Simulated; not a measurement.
# Zr2Ag4, PBEsol: a self-consistent calculation at fixed positions

Program: an electronic-structure code (development build), plane waves with its own PAW datasets. The cell is a known structure type with other elements put in, then strained and with its atoms displaced. It was generated, and needn't be a real material.

## Input

Lengths are in Å, energies in eV and positions fractional. Keys for the starting density, mixing and convergence are left out.

```yaml
crystal:
  lattice:
    - [0.020802, 3.697927, 3.561023]
    - [3.962145, -0.160132, 3.741957]
    - [3.957932, 3.874647, -0.155919]
  atoms:
    - { symbol: Zr, position: [0.058449, 0.964993, 0.980077] }
    - { symbol: Zr, position: [0.273843, 0.284948, 0.245375] }
    - { symbol: Ag, position: [0.610535, 0.589603, 0.621219] }
    - { symbol: Ag, position: [0.170425, 0.60593, 0.63746] }
    - { symbol: Ag, position: [0.595219, 0.611328, 0.202751] }
    - { symbol: Ag, position: [0.714772, 0.055134, 0.602862] }
kpoints:
  mp_grid: { grid: [4, 4, 4], shift: [0.0, 0.0, 0.5] }
magnetization:
  spin_polarized: false
scf:
  occupations: { method: fermi_dirac, width: 0.0357 }
  lower_state_search: "off"
hamiltonian:
  pseudopotentials: { kind: paw }
  xc: pbesol
basis:
  ecutwfc: 420
```

## Result

- Free energy: -38342.4522 eV per cell, -6390.4087 eV per atom (its zero depends on the PAW datasets)
- Energy extrapolated to zero smearing: -38342.4323 eV per cell
- Valence electrons: 100
- k-points at the start of the run: 32
- Spin: not polarised

Electrons near each atom are the smooth valence density's integral over a sphere (radii in Å: Zr 1.40, Ag 1.40). The spheres may overlap, only waves up to 11 Å⁻¹ are summed, and the values aren't ionic charges.

| Atom | Electrons |
|---|---|
| Zr 1 | 9.87 |
| Zr 2 | 9.91 |
| Ag 3 | 18.69 |
| Ag 4 | 18.70 |
| Ag 5 | 18.54 |
| Ag 6 | 18.26 |

Long-wave Fourier components of the smooth valence density, as its integral over the cell times exp(-iG·r), in electrons:

| h k l | d, Å | Re | Im |
|---|---|---|---|
| 0 1 0 | 4.576 | -16.5 | 16.5 |
| 0 0 1 | 4.568 | -20.9 | 9.80 |
| 1 1 1 | 4.318 | -19.3 | -5.85 |
| 1 0 0 | 4.287 | -14.1 | 8.99 |
| 0 1 1 | 3.950 | 1.58 | 0.96 |
| 1 0 1 | 3.855 | 5.01 | -1.14 |
| 1 1 0 | 3.719 | 12.9 | 2.53 |
| 0 1 -1 | 2.803 | 12.5 | -6.09 |
| 1 1 2 | 2.765 | 13.1 | 0.44 |
| 1 -1 0 | 2.752 | 15.8 | 11.7 |
| 1 2 1 | 2.717 | 12.1 | -15.9 |
| 1 0 -1 | 2.698 | 9.56 | -14.9 |
| 2 1 1 | 2.565 | 9.57 | -9.17 |
| 0 2 1 | 2.385 | 3.01 | 29.7 |

This state isn't known to be the ground state.
